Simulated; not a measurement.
# CeIn5Co6Sb3, LDA: a self-consistent calculation at fixed positions

Program: an electronic-structure code (development build), plane waves with its own PAW datasets. The cell is a stack of two films. It was generated, and needn't be a real material.

## Input

Lengths are in Å, energies in eV and positions fractional. Keys for the starting density, mixing and convergence are left out.

```yaml
crystal:
  lattice:
    - [7.205933, 0.002877, -0.002697]
    - [0.251978, 5.04662, -0.008923]
    - [-0.003198, -0.014959, 8.52971]
  atoms:
    - { symbol: Ce, position: [0.046215, 0.231985, 0.126677] }
    - { symbol: In, position: [0.358298, 0.205852, 0.399141] }
    - { symbol: In, position: [0.354351, 0.701407, 0.131167] }
    - { symbol: In, position: [0.729773, 0.20486, 0.373548] }
    - { symbol: In, position: [0.757722, 0.657645, 0.12687] }
    - { symbol: Co, position: [0.542537, 0.123809, 0.130018] }
    - { symbol: In, position: [0.068213, 0.708535, 0.406497] }
    - { symbol: Sb, position: [0.57796, 0.916314, 0.861312] }
    - { symbol: Sb, position: [0.250253, 0.407868, 0.713896] }
    - { symbol: Sb, position: [0.638193, 0.621703, 0.616108] }
    - { symbol: Co, position: [0.26244, 0.928941, 0.710869] }
    - { symbol: Co, position: [0.581564, 0.425072, 0.905928] }
    - { symbol: Co, position: [0.896104, 0.184436, 0.810217] }
    - { symbol: Co, position: [0.547069, 0.162164, 0.588485] }
    - { symbol: Co, position: [0.893534, 0.65412, 0.805847] }
kpoints:
  mp_grid: { grid: [3, 4, 2], shift: [0.5, 0.5, 0.0] }
magnetization:
  spin_polarized: false
scf:
  occupations: { method: methfessel_paxton, width: 0.1397 }
  lower_state_search: "off"
hamiltonian:
  pseudopotentials: { kind: paw }
  xc: lda
basis:
  ecutwfc: 420
```

## Result

- Free energy: -83060.4571 eV per cell, -5537.3638 eV per atom (its zero depends on the PAW datasets)
- Energy extrapolated to zero smearing: -83060.4572 eV per cell
- Valence electrons: 224
- k-points at the start of the run: 12
- Spin: not polarised

Electrons near each atom are the smooth valence density's integral over a sphere (radii in Å: Ce 1.40, In 1.40, Co 1.39, Sb 1.40). The spheres may overlap, only waves up to 11 Å⁻¹ are summed, and the values aren't ionic charges.

| Atom | Electrons |
|---|---|
| Ce 1 | 9.32 |
| In 2 | 11.91 |
| In 3 | 11.55 |
| In 4 | 11.77 |
| In 5 | 11.65 |
| Co 6 | 16.73 |
| In 7 | 11.38 |
| Sb 8 | 13.51 |
| Sb 9 | 13.20 |
| Sb 10 | 13.35 |
| Co 11 | 16.59 |
| Co 12 | 16.81 |
| Co 13 | 16.39 |
| Co 14 | 17.41 |
| Co 15 | 16.60 |

Long-wave Fourier components of the smooth valence density, as its integral over the cell times exp(-iG·r), in electrons:

| h k l | d, Å | Re | Im |
|---|---|---|---|
| 0 0 1 | 8.530 | 9.81 | 38.2 |
| 1 0 0 | 7.197 | -36.5 | 20.9 |
| 1 0 -1 | 5.502 | 4.31 | 16.8 |
| 1 0 1 | 5.499 | -6.12 | 19.6 |
| 0 1 0 | 5.046 | 3.25 | -17.0 |
| 0 1 -1 | 4.350 | -1.51 | 12.5 |
| 0 1 1 | 4.337 | -12.1 | 3.96 |
| 0 0 2 | 4.265 | -28.8 | -5.37 |
| 1 1 0 | 4.233 | -9.34 | 9.42 |
| 1 -1 0 | 4.038 | -18.9 | -29.0 |
| 1 1 -1 | 3.797 | -12.7 | -17.6 |
| 1 1 1 | 3.787 | 18.2 | -19.3 |
| 1 0 -2 | 3.670 | -5.42 | -17.2 |
| 1 0 2 | 3.668 | -39.3 | 36.6 |

This state isn't known to be the ground state.
